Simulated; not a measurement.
# Rh2B4, PBE0: a self-consistent calculation at fixed positions

Program: an electronic-structure code (development build), plane waves with its own PAW datasets. The cell is a known structure type with other elements put in, then strained and with its atoms displaced. It was generated, and needn't be a real material.

## Input

Lengths are in Å, energies in eV and positions fractional. Keys for the starting density, mixing and convergence are left out.

```yaml
crystal:
  lattice:
    - [4.456296, -0.010434, 0.075938]
    - [-0.006397, 2.830022, 0.021763]
    - [0.066081, 0.030886, 3.923919]
  atoms:
    - { symbol: Rh, position: [0.026176, 0.012189, 0.197309] }
    - { symbol: Rh, position: [0.521041, 0.488722, 0.874677] }
    - { symbol: B, position: [0.793643, 0.967538, 0.598949] }
    - { symbol: B, position: [0.183083, 0.004494, 0.602531] }
    - { symbol: B, position: [0.319233, 0.558704, 0.347221] }
    - { symbol: B, position: [0.665782, 0.559036, 0.35293] }
kpoints:
  mp_grid: { grid: [3, 5, 3], shift: [0, 0, 0] }
magnetization:
  spin_polarized: false
scf:
  occupations: { method: cold, width: 0.117 }
hamiltonian:
  pseudopotentials: { kind: paw }
  xc: pbe0
basis:
  ecutwfc: 420
```

## Result

The hybrid ran on the mesh above. Its free energy and density were then corrected to a 4×6×5 mesh, by adding the change that a PBE run showed between the two meshes.

- Free energy: -13430.1227 eV per cell, -2238.3538 eV per atom (its zero depends on the PAW datasets)
- Valence electrons: 46
- k-points at the start of the run: 23
- Spin: not polarised

Electrons near each atom are the smooth valence density's integral over a sphere (radii in Å: Rh 1.40, B 1.15). The spheres may overlap, only waves up to 11 Å⁻¹ are summed, and the values aren't ionic charges.

| Atom | Electrons |
|---|---|
| Rh 1 | 17.58 |
| Rh 2 | 17.11 |
| B 3 | 3.82 |
| B 4 | 3.83 |
| B 5 | 3.98 |
| B 6 | 3.86 |

Long-wave Fourier components of the smooth valence density, as its integral over the cell times exp(-iG·r), in electrons:

| h k l | d, Å | Re | Im |
|---|---|---|---|
| 1 0 0 | 4.454 | -0.60 | -0.40 |
| 0 0 1 | 3.922 | 7.81 | -3.90 |
| 1 0 1 | 2.994 | -6.91 | -15.5 |
| 1 0 -1 | 2.895 | -1.26 | 15.7 |
| 0 1 0 | 2.830 | 0.08 | -0.23 |
| 1 -1 0 | 2.394 | 18.5 | -2.08 |
| 1 1 0 | 2.383 | 17.9 | -2.74 |
| 0 1 1 | 2.312 | -3.35 | -12.4 |
| 0 1 -1 | 2.278 | -3.80 | 9.99 |
| 2 0 0 | 2.227 | 12.9 | -4.84 |
| 1 1 1 | 2.066 | 5.06 | -2.54 |
| 1 -1 1 | 2.048 | 6.68 | -3.20 |
| 1 -1 -1 | 2.039 | 5.46 | 0.53 |
| 1 1 -1 | 2.009 | 7.57 | 1.03 |

This state isn't known to be the ground state.
